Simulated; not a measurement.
# HfBi6Fe6, a composed functional: a self-consistent calculation at fixed positions

Program: an electronic-structure code (development build), plane waves with its own PAW datasets. The cell is a known structure type with other elements put in, at an estimated volume. It was generated, and needn't be a real material.

## Input

Lengths are in Å, energies in eV and positions fractional. Keys for the starting density, mixing and convergence are left out.

```yaml
crystal:
  lattice:
    - [2.83739, 4.914499, 0.0]
    - [-2.83739, 4.914499, 0.0]
    - [0.0, 0.0, 9.093676]
  atoms:
    - { symbol: Hf, position: [0.0, 0.0, 0.0] }
    - { symbol: Bi, position: [0.3333, 0.3334, 0.5] }
    - { symbol: Bi, position: [0.6666, 0.6667, 0.5] }
    - { symbol: Bi, position: [0.3333, 0.3334, 0.0] }
    - { symbol: Bi, position: [0.6666, 0.6667, 0.0] }
    - { symbol: Bi, position: [0.0, 0.0, 0.345] }
    - { symbol: Bi, position: [0.0, 0.0, 0.655] }
    - { symbol: Fe, position: [0.5, 0.5, 0.2489] }
    - { symbol: Fe, position: [0.5, 0.0, 0.2489] }
    - { symbol: Fe, position: [0.0, 0.5, 0.2489] }
    - { symbol: Fe, position: [0.0, 0.5, 0.7511] }
    - { symbol: Fe, position: [0.5, 0.0, 0.7511] }
    - { symbol: Fe, position: [0.5, 0.5, 0.7511] }
kpoints:
  mp_grid: { grid: [4, 4, 2], shift: [0.0, 0.0, 0.5] }
magnetization:
  spin_polarized: false
scf:
  occupations: { method: fermi_dirac }
  lower_state_search: "off"
hamiltonian:
  pseudopotentials: { kind: paw }
  xc:
    exchange: { pbe: { weight: 1.0, kappa: 0.68, mu: 0.1899 } }
    correlation: lda
basis:
  ecutwfc: 420
```

## Result

- Free energy: -117361.5575 eV per cell, -9027.8121 eV per atom (its zero depends on the PAW datasets)
- Energy extrapolated to zero smearing: -117361.1252 eV per cell
- Valence electrons: 212
- k-points at the start of the run: 7
- Spin: not polarised

Electrons near each atom are the smooth valence density's integral over a sphere (radii in Å: Hf 1.40, Bi 1.40, Fe 1.40). The spheres may overlap, only waves up to 11 Å⁻¹ are summed, and the values aren't ionic charges.

| Atom | Electrons |
|---|---|
| Hf 1 | 23.75 |
| Bi 2 | 12.99 |
| Bi 3 | 12.99 |
| Bi 4 | 13.03 |
| Bi 5 | 13.03 |
| Bi 6 | 12.97 |
| Bi 7 | 12.97 |
| Fe 8 | 15.54 |
| Fe 9 | 15.54 |
| Fe 10 | 15.54 |
| Fe 11 | 15.54 |
| Fe 12 | 15.54 |
| Fe 13 | 15.54 |

Long-wave Fourier components of the smooth valence density, as its integral over the cell times exp(-iG·r), in electrons:

| h k l | d, Å | Re | Im |
|---|---|---|---|
| 0 0 1 | 9.094 | 9.75 | 0.00 |
| 0 1 0 | 4.915 | -6.18 | 0.01 |
| 1 0 0 | 4.915 | -6.18 | -0.01 |
| 1 1 0 | 4.915 | -6.17 | 0.00 |
| 0 0 2 | 4.547 | -25.1 | 0.00 |
| 0 1 1 | 4.324 | 8.68 | 0.00 |
| 0 1 -1 | 4.324 | 8.68 | 0.00 |
| 1 0 1 | 4.324 | 8.68 | 0.00 |
| 1 0 -1 | 4.324 | 8.68 | 0.00 |
| 1 1 1 | 4.324 | 8.68 | 0.00 |
| 1 1 -1 | 4.324 | 8.68 | 0.00 |
| 0 1 2 | 3.337 | 18.7 | 0.01 |
| 0 1 -2 | 3.337 | 18.7 | 0.01 |
| 1 0 2 | 3.337 | 18.7 | -0.01 |

This state isn't known to be the ground state.
